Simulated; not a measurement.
# O12Te4, PBE: a self-consistent calculation at fixed positions

Program: an electronic-structure code (development build), plane waves with its own PAW datasets. The cell is a known structure type with other elements put in, then strained and with its atoms displaced. It was generated, and needn't be a real material.

## Input

Lengths are in Å, energies in eV and positions fractional. Keys for the starting density, mixing and convergence are left out.

```yaml
crystal:
  lattice:
    - [5.215038, 0.073971, -0.181969]
    - [0.111218, 8.376756, -0.019479]
    - [-0.718052, -0.020113, 4.85745]
  atoms:
    - { symbol: O, position: [0.687394, 0.060543, 0.998555] }
    - { symbol: O, position: [0.304204, 0.560662, 0.996028] }
    - { symbol: O, position: [0.720097, 0.3166, 0.646092] }
    - { symbol: O, position: [0.29207, 0.812389, 0.349946] }
    - { symbol: Te, position: [0.35076, 0.14944, 0.510306] }
    - { symbol: Te, position: [0.646351, 0.649289, 0.48265] }
    - { symbol: O, position: [0.221533, 0.35046, 0.590671] }
    - { symbol: O, position: [0.782933, 0.842974, 0.400079] }
    - { symbol: O, position: [0.443714, 0.252688, 0.217855] }
    - { symbol: O, position: [0.548432, 0.764021, 0.787264] }
    - { symbol: Te, position: [0.046229, 0.410979, 0.865757] }
    - { symbol: Te, position: [0.961411, 0.912682, 0.126812] }
    - { symbol: O, position: [0.832639, 0.567988, 0.198952] }
    - { symbol: O, position: [0.166728, 0.071607, 0.804787] }
    - { symbol: O, position: [0.046678, 0.115155, 0.31058] }
    - { symbol: O, position: [0.951455, 0.619776, 0.704308] }
kpoints:
  mp_grid: { grid: [4, 2, 4], shift: [0.5, 0.5, 0.0] }
magnetization:
  spin_polarized: false
scf:
  occupations: { method: fermi_dirac, width: 0.0321 }
  lower_state_search: "off"
hamiltonian:
  pseudopotentials: { kind: paw }
  xc: pbe
basis:
  ecutwfc: 420
```

## Result

- Free energy: -34698.6741 eV per cell, -2168.6671 eV per atom (its zero depends on the PAW datasets)
- Energy extrapolated to zero smearing: -34698.6660 eV per cell
- Valence electrons: 136
- k-points at the start of the run: 16
- Spin: not polarised

Electrons near each atom are the smooth valence density's integral over a sphere (radii in Å: O 0.95, Te 1.40). The spheres may overlap, only waves up to 11 Å⁻¹ are summed, and the values aren't ionic charges.

| Atom | Electrons |
|---|---|
| O 1 | 5.53 |
| O 2 | 5.53 |
| O 3 | 5.50 |
| O 4 | 5.52 |
| Te 5 | 15.33 |
| Te 6 | 15.14 |
| O 7 | 5.92 |
| O 8 | 5.88 |
| O 9 | 5.58 |
| O 10 | 5.50 |
| Te 11 | 14.81 |
| Te 12 | 14.68 |
| O 13 | 5.55 |
| O 14 | 5.52 |
| O 15 | 5.94 |
| O 16 | 5.90 |

Long-wave Fourier components of the smooth valence density, as its integral over the cell times exp(-iG·r), in electrons:

| h k l | d, Å | Re | Im |
|---|---|---|---|
| 0 1 0 | 8.374 | 0.17 | 0.06 |
| 1 0 0 | 5.131 | 10.5 | -0.91 |
| 0 0 1 | 4.829 | -9.91 | -0.22 |
| 1 1 0 | 4.428 | -23.4 | -5.63 |
| 1 -1 0 | 4.324 | 22.6 | -4.94 |
| 0 1 -1 | 4.190 | -9.73 | 18.1 |
| 0 2 0 | 4.187 | -2.56 | -8.44 |
| 0 1 1 | 4.177 | 10.8 | -16.8 |
| 1 0 -1 | 3.884 | 14.0 | -0.89 |
| 1 1 -1 | 3.554 | 4.27 | 33.0 |
| 1 -1 -1 | 3.493 | -3.20 | 32.5 |
| 1 2 0 | 3.287 | 22.8 | 17.0 |
| 1 0 1 | 3.237 | 22.5 | 0.56 |
| 1 -2 0 | 3.203 | 22.4 | -16.8 |

This state isn't known to be the ground state.
